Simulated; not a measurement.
# Sn2Tm2Ni4, PBE: a self-consistent calculation at fixed positions

Program: an electronic-structure code (development build), plane waves with its own PAW datasets. The cell is a known structure type with other elements put in, at an estimated volume. It was generated, and needn't be a real material.

## Input

Lengths are in Å, energies in eV and positions fractional. Keys for the starting density, mixing and convergence are left out.

```yaml
crystal:
  lattice:
    - [3.27380523, 3.27380523, 6.54761046]
    - [6.54761046, 3.27380523, 3.27380523]
    - [3.27380523, 6.54761046, 3.27380523]
  atoms:
    - { symbol: Sn, position: [0.0, 0.0, 0.0] }
    - { symbol: Sn, position: [0.5, 0.5, 0.5] }
    - { symbol: Tm, position: [0.25, 0.25, 0.25] }
    - { symbol: Tm, position: [0.75, 0.75, 0.75] }
    - { symbol: Ni, position: [0.125, 0.125, 0.125] }
    - { symbol: Ni, position: [0.625, 0.625, 0.625] }
    - { symbol: Ni, position: [0.375, 0.375, 0.375] }
    - { symbol: Ni, position: [0.875, 0.875, 0.875] }
kpoints:
  mp_grid: { grid: [5, 5, 5], shift: [0.5, 0.5, 0.5] }
magnetization:
  spin_polarized: true
scf:
  occupations: { method: fermi_dirac }
hamiltonian:
  pseudopotentials: { kind: paw }
  xc: pbe
basis:
  ecutwfc: 420
```

## Result

- Free energy: -61233.5404 eV per cell, -7654.1926 eV per atom (its zero depends on the PAW datasets)
- Energy extrapolated to zero smearing: -61233.2438 eV per cell
- Valence electrons: 146
- k-points at the start of the run: 63 (the crystal's symmetry wasn't imposed)
- Spin: collinear
- Total spin moment of the cell: about 3.1 μB

Electrons near each atom are the smooth valence density's integral over a sphere (radii in Å: Sn 1.40, Tm 1.40, Ni 1.38). The spheres may overlap, only waves up to 11 Å⁻¹ are summed, and the values aren't ionic charges. The spin moments are the program's own, from other spheres that don't overlap.

| Atom | Electrons | Spin moment, μB |
|---|---|---|
| Sn 1 | 12.26 | 0.00 |
| Sn 2 | 12.26 | 0.00 |
| Tm 3 | 21.00 | 1.49 |
| Tm 4 | 21.00 | 1.49 |
| Ni 5 | 17.46 | 0.03 |
| Ni 6 | 17.46 | 0.03 |
| Ni 7 | 17.46 | 0.03 |
| Ni 8 | 17.46 | 0.03 |

Long-wave Fourier components of the smooth valence density, as its integral over the cell times exp(-iG·r), in electrons:

| h k l | d, Å | Re | Im |
|---|---|---|---|
| 0 1 1 | 3.780 | -16.0 | 0.00 |
| 1 0 1 | 3.780 | -16.0 | 0.00 |
| 1 1 0 | 3.780 | -16.0 | 0.00 |
| 2 2 2 | 3.780 | -16.0 | 0.00 |
| 1 1 2 | 3.274 | -6.26 | 0.00 |
| 2 1 1 | 3.274 | -6.26 | 0.00 |
| 1 2 1 | 3.274 | -6.26 | 0.00 |
| 0 1 -1 | 2.315 | 85.6 | 0.00 |
| 1 0 -1 | 2.315 | 85.6 | 0.00 |
| 1 -1 0 | 2.315 | 85.6 | 0.00 |
| 3 3 2 | 2.315 | 85.6 | 0.00 |
| 2 3 3 | 2.315 | 85.6 | 0.00 |
| 3 2 3 | 2.315 | 85.6 | 0.00 |
| 0 0 2 | 1.974 | -12.6 | 0.00 |

This state isn't known to be the ground state. An open f shell has many self-consistent states, and a run often ends in a higher one.
